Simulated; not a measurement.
# H3MgK, a composed functional: a self-consistent calculation at fixed positions

Program: an electronic-structure code (development build), plane waves with its own PAW datasets. The cell matches entry 1539294 of the Crystallography Open Database, at 0.999 times its volume per atom.

## Input

Lengths are in Å, energies in eV and positions fractional. Keys for the starting density, mixing and convergence are left out.

```yaml
crystal:
  lattice:
    - [4.02300343, 0.0, 0.0]
    - [0.0, 4.02300343, 0.0]
    - [0.0, 0.0, 4.02300343]
  atoms:
    - { symbol: H, position: [0.0, 0.5, 0.5] }
    - { symbol: H, position: [0.5, 0.0, 0.5] }
    - { symbol: H, position: [0.5, 0.5, 0.0] }
    - { symbol: Mg, position: [0.5, 0.5, 0.5] }
    - { symbol: K, position: [0.0, 0.0, 0.0] }
kpoints:
  mp_grid: { grid: [5, 5, 5], shift: [0.0, 0.0, 0.0] }
magnetization:
  spin_polarized: false
scf:
  occupations: { method: fermi_dirac }
  lower_state_search: "off"
hamiltonian:
  pseudopotentials: { kind: paw }
  xc:
    exchange: { pbe: { weight: 1.0, kappa: 0.993, mu: 0.1435 } }
    correlation: pbe
basis:
  ecutwfc: 420
```

## Result

- Free energy: -3480.7346 eV per cell, -696.1469 eV per atom (its zero depends on the PAW datasets)
- Energy extrapolated to zero smearing: -3480.7346 eV per cell
- Valence electrons: 22
- k-points at the start of the run: 10
- Spin: not polarised

Electrons near each atom are the smooth valence density's integral over a sphere (radii in Å: H 0.66, Mg 1.40, K 1.40). The spheres may overlap, only waves up to 11 Å⁻¹ are summed, and the values aren't ionic charges.

| Atom | Electrons |
|---|---|
| H 1 | 0.64 |
| H 2 | 0.64 |
| H 3 | 0.64 |
| Mg 4 | 8.98 |
| K 5 | 7.85 |

Long-wave Fourier components of the smooth valence density, as its integral over the cell times exp(-iG·r), in electrons:

| h k l | d, Å | Re | Im |
|---|---|---|---|
| 0 0 1 | 4.023 | -2.56 | 0.00 |
| 0 1 0 | 4.023 | -2.56 | 0.00 |
| 1 0 0 | 4.023 | -2.56 | 0.00 |
| 0 1 1 | 2.845 | 10.9 | 0.00 |
| 0 1 -1 | 2.845 | 10.9 | 0.00 |
| 1 0 1 | 2.845 | 10.9 | 0.00 |
| 1 0 -1 | 2.845 | 10.9 | 0.00 |
| 1 1 0 | 2.845 | 10.9 | 0.00 |
| 1 -1 0 | 2.845 | 10.9 | 0.00 |
| 1 1 1 | 2.323 | -0.70 | 0.00 |
| 1 1 -1 | 2.323 | -0.70 | 0.00 |
| 1 -1 1 | 2.323 | -0.70 | 0.00 |
| 1 -1 -1 | 2.323 | -0.70 | 0.00 |
| 0 0 2 | 2.011 | 10.2 | 0.00 |

This state isn't known to be the ground state.
